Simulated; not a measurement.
# Dy4SeAg4, PBE: a self-consistent calculation at fixed positions

Program: an electronic-structure code (development build), plane waves with its own PAW datasets. The cell is a crystal's, with a point defect. It was generated, and needn't be a real material.

## Input

Lengths are in Å, energies in eV and positions fractional. Keys for the starting density, mixing and convergence are left out.

```yaml
crystal:
  lattice:
    - [7.786348, 0.051375, 0.021234]
    - [0.051375, 7.839715, 0.007954]
    - [0.01002, 0.003753, 3.662301]
  atoms:
    - { symbol: Dy, position: [0.166864, 0.683943, 0.503357] }
    - { symbol: Dy, position: [0.334985, 0.17153, 0.525502] }
    - { symbol: Dy, position: [0.82791, 0.345233, 0.502665] }
    - { symbol: Dy, position: [0.677893, 0.810808, 0.468634] }
    - { symbol: Se, position: [0.006789, 0.004216, 0.001117] }
    - { symbol: Ag, position: [0.367811, 0.893136, 0.030095] }
    - { symbol: Ag, position: [0.128769, 0.36408, 0.019383] }
    - { symbol: Ag, position: [0.620881, 0.120487, 0.962738] }
    - { symbol: Ag, position: [0.870935, 0.628826, 0.014258] }
kpoints:
  mp_grid: { grid: [3, 3, 5], shift: [0.5, 0.5, 0.0] }
magnetization:
  spin_polarized: false
scf:
  occupations: { method: fermi_dirac }
  lower_state_search: "off"
hamiltonian:
  pseudopotentials: { kind: paw }
  xc: pbe
basis:
  ecutwfc: 420
```

## Result

- Free energy: -78240.6705 eV per cell, -8693.4078 eV per atom (its zero depends on the PAW datasets)
- Energy extrapolated to zero smearing: -78239.0664 eV per cell
- Valence electrons: 172
- k-points at the start of the run: 23
- Spin: not polarised

Electrons near each atom are the smooth valence density's integral over a sphere (radii in Å: Dy 1.40, Se 1.40, Ag 1.40). The spheres may overlap, only waves up to 11 Å⁻¹ are summed, and the values aren't ionic charges.

| Atom | Electrons |
|---|---|
| Dy 1 | 17.91 |
| Dy 2 | 17.99 |
| Dy 3 | 17.92 |
| Dy 4 | 17.95 |
| Se 5 | 14.89 |
| Ag 6 | 18.26 |
| Ag 7 | 18.21 |
| Ag 8 | 18.23 |
| Ag 9 | 18.32 |

Long-wave Fourier components of the smooth valence density, as its integral over the cell times exp(-iG·r), in electrons:

| h k l | d, Å | Re | Im |
|---|---|---|---|
| 0 1 0 | 7.839 | 15.7 | 0.41 |
| 1 0 0 | 7.786 | 15.0 | -0.51 |
| 1 1 0 | 5.561 | -37.4 | -3.60 |
| 1 -1 0 | 5.488 | -30.2 | -8.50 |
| 0 2 0 | 3.920 | -20.2 | -0.39 |
| 2 0 0 | 3.893 | -21.3 | -0.32 |
| 0 0 1 | 3.662 | 11.8 | -2.46 |
| 1 2 0 | 3.520 | 9.34 | 2.75 |
| 2 1 0 | 3.505 | 16.0 | -4.36 |
| 1 -2 0 | 3.483 | 8.12 | -3.07 |
| 2 -1 0 | 3.469 | 10.4 | 2.97 |
| 1 0 1 | 3.321 | 10.8 | -4.14 |
| 0 1 1 | 3.321 | 22.7 | -1.28 |
| 0 1 -1 | 3.316 | 7.34 | -5.13 |

This state isn't known to be the ground state.
